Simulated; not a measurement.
# S8La6, r2SCAN: a self-consistent calculation at fixed positions

Program: an electronic-structure code (development build), plane waves with its own PAW datasets. The cell is a known structure type with other elements put in, then strained and with its atoms displaced. It was generated, and needn't be a real material.

## Input

Lengths are in Å, energies in eV and positions fractional. Keys for the starting density, mixing and convergence are left out.

```yaml
crystal:
  lattice:
    - [-4.377956, 4.347928, 4.565086]
    - [4.289962, -4.314407, 4.443571]
    - [4.41043, 4.34688, -4.531565]
  atoms:
    - { symbol: S, position: [0.169734, 0.193569, 0.158137] }
    - { symbol: S, position: [0.810725, 0.494935, 0.974042] }
    - { symbol: S, position: [0.498881, 0.047831, 0.396364] }
    - { symbol: S, position: [0.016652, 0.851977, 0.532179] }
    - { symbol: S, position: [0.336935, 0.544449, 0.990684] }
    - { symbol: S, position: [0.671186, 0.651469, 0.676244] }
    - { symbol: S, position: [0.981264, 0.323635, 0.475438] }
    - { symbol: S, position: [0.495245, 0.962382, 0.777094] }
    - { symbol: La, position: [0.332266, 0.682235, 0.404852] }
    - { symbol: La, position: [0.360984, 0.232437, 0.611011] }
    - { symbol: La, position: [0.746122, 0.899665, 0.108344] }
    - { symbol: La, position: [0.11473, 0.743876, 0.863553] }
    - { symbol: La, position: [0.579524, 0.355679, 0.172809] }
    - { symbol: La, position: [0.871001, 0.116113, 0.731365] }
kpoints:
  mp_grid: { grid: [3, 3, 3], shift: [0.0, 0.5, 0.0] }
magnetization:
  spin_polarized: false
scf:
  occupations: { method: fermi_dirac }
  lower_state_search: "off"
hamiltonian:
  pseudopotentials: { kind: paw }
  xc: r2scan
basis:
  ecutwfc: 500
```

## Result

- Free energy: -44865.3732 eV per cell, -3204.6695 eV per atom (its zero depends on the PAW datasets)
- Energy extrapolated to zero smearing: -44865.2565 eV per cell
- Valence electrons: 114
- k-points at the start of the run: 14
- Spin: not polarised

Electrons near each atom are the smooth valence density's integral over a sphere (radii in Å: S 1.32, La 1.40). The spheres may overlap, only waves up to 11 Å⁻¹ are summed, and the values aren't ionic charges.

| Atom | Electrons |
|---|---|
| S 1 | 5.39 |
| S 2 | 5.38 |
| S 3 | 5.56 |
| S 4 | 5.40 |
| S 5 | 5.46 |
| S 6 | 5.44 |
| S 7 | 5.37 |
| S 8 | 5.61 |
| La 9 | 8.37 |
| La 10 | 8.28 |
| La 11 | 8.16 |
| La 12 | 8.17 |
| La 13 | 8.14 |
| La 14 | 8.19 |

Long-wave Fourier components of the smooth valence density, as its integral over the cell times exp(-iG·r), in electrons:

| h k l | d, Å | Re | Im |
|---|---|---|---|
| 1 0 -1 | 6.320 | 3.28 | 0.62 |
| 1 0 0 | 6.280 | -5.76 | -0.49 |
| 0 1 -1 | 6.232 | -2.11 | -0.84 |
| 0 1 0 | 6.196 | 4.36 | 0.22 |
| 0 0 1 | 6.173 | -1.13 | 6.21 |
| 1 -1 0 | 6.126 | 0.83 | 1.40 |
| 1 1 -1 | 4.504 | 2.35 | 5.45 |
| 1 -1 -1 | 4.349 | 0.82 | 0.83 |
| 1 -1 1 | 4.347 | 4.53 | -3.51 |
| 2 0 -1 | 3.663 | -6.40 | -11.9 |
| 1 1 -2 | 3.653 | -3.44 | -6.56 |
| 1 1 0 | 3.623 | 2.92 | 5.67 |
| 1 0 -2 | 3.599 | -4.98 | -9.18 |
| 0 2 -1 | 3.595 | 1.10 | 6.21 |

This state isn't known to be the ground state.
